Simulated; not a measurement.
# S4Au4, r2SCAN: a self-consistent calculation at fixed positions

Program: an electronic-structure code (development build), plane waves with its own PAW datasets. The cell is a known structure type with other elements put in, then strained and with its atoms displaced. It was generated, and needn't be a real material.

## Input

Lengths are in Å, energies in eV and positions fractional. Keys for the starting density, mixing and convergence are left out.

```yaml
crystal:
  lattice:
    - [1.611079, 2.755901, -0.134954]
    - [-1.671509, 2.790791, -0.164256]
    - [0.136824, -0.806649, 15.301926]
  atoms:
    - { symbol: S, position: [0.02661, 0.970211, 0.154273] }
    - { symbol: S, position: [0.031786, 0.974561, 0.652653] }
    - { symbol: S, position: [0.041193, 0.026618, 0.346266] }
    - { symbol: S, position: [0.946962, 0.006713, 0.833241] }
    - { symbol: Au, position: [0.983545, 0.994751, 0.507822] }
    - { symbol: Au, position: [0.950708, 0.071499, 0.011938] }
    - { symbol: Au, position: [0.303466, 0.338617, 0.247417] }
    - { symbol: Au, position: [0.67186, 0.592804, 0.749733] }
kpoints:
  mp_grid: { grid: [6, 6, 2], shift: [0.0, 0.0, 0.0] }
magnetization:
  spin_polarized: false
scf:
  occupations: { method: gaussian, width: 0.0436 }
  lower_state_search: "off"
hamiltonian:
  pseudopotentials: { kind: paw }
  xc: r2scan
basis:
  ecutwfc: 500
```

## Result

- Free energy: -56270.8928 eV per cell, -7033.8616 eV per atom (its zero depends on the PAW datasets)
- Energy extrapolated to zero smearing: -56270.8910 eV per cell
- Valence electrons: 100
- k-points at the start of the run: 40
- Spin: not polarised

Electrons near each atom are the smooth valence density's integral over a sphere (radii in Å: S 1.32, Au 1.40). The spheres may overlap, only waves up to 11 Å⁻¹ are summed, and the values aren't ionic charges.

| Atom | Electrons |
|---|---|
| S 1 | 5.87 |
| S 2 | 5.82 |
| S 3 | 5.54 |
| S 4 | 5.82 |
| Au 5 | 17.88 |
| Au 6 | 17.83 |
| Au 7 | 18.43 |
| Au 8 | 18.66 |

Long-wave Fourier components of the smooth valence density, as its integral over the cell times exp(-iG·r), in electrons:

| h k l | d, Å | Re | Im |
|---|---|---|---|
| 0 0 1 | 15.235 | -0.21 | -0.26 |
| 0 0 2 | 7.617 | -8.30 | -5.34 |
| 0 0 3 | 5.078 | -1.05 | -2.16 |
| 0 0 4 | 3.809 | 44.7 | -6.66 |
| 0 0 5 | 3.047 | 1.54 | -1.11 |
| 0 1 0 | 2.846 | 15.3 | -7.45 |
| 0 1 -1 | 2.833 | 14.7 | -1.64 |
| 1 0 0 | 2.796 | 21.3 | 3.11 |
| 1 0 -1 | 2.770 | 19.8 | 4.44 |
| 1 1 -1 | 2.769 | -18.0 | -7.59 |
| 0 1 1 | 2.764 | -17.0 | -8.40 |
| 1 1 0 | 2.761 | 22.1 | -2.66 |
| 1 0 1 | 2.731 | -21.0 | 0.98 |
| 0 1 -2 | 2.728 | 31.2 | 1.28 |

This state isn't known to be the ground state.
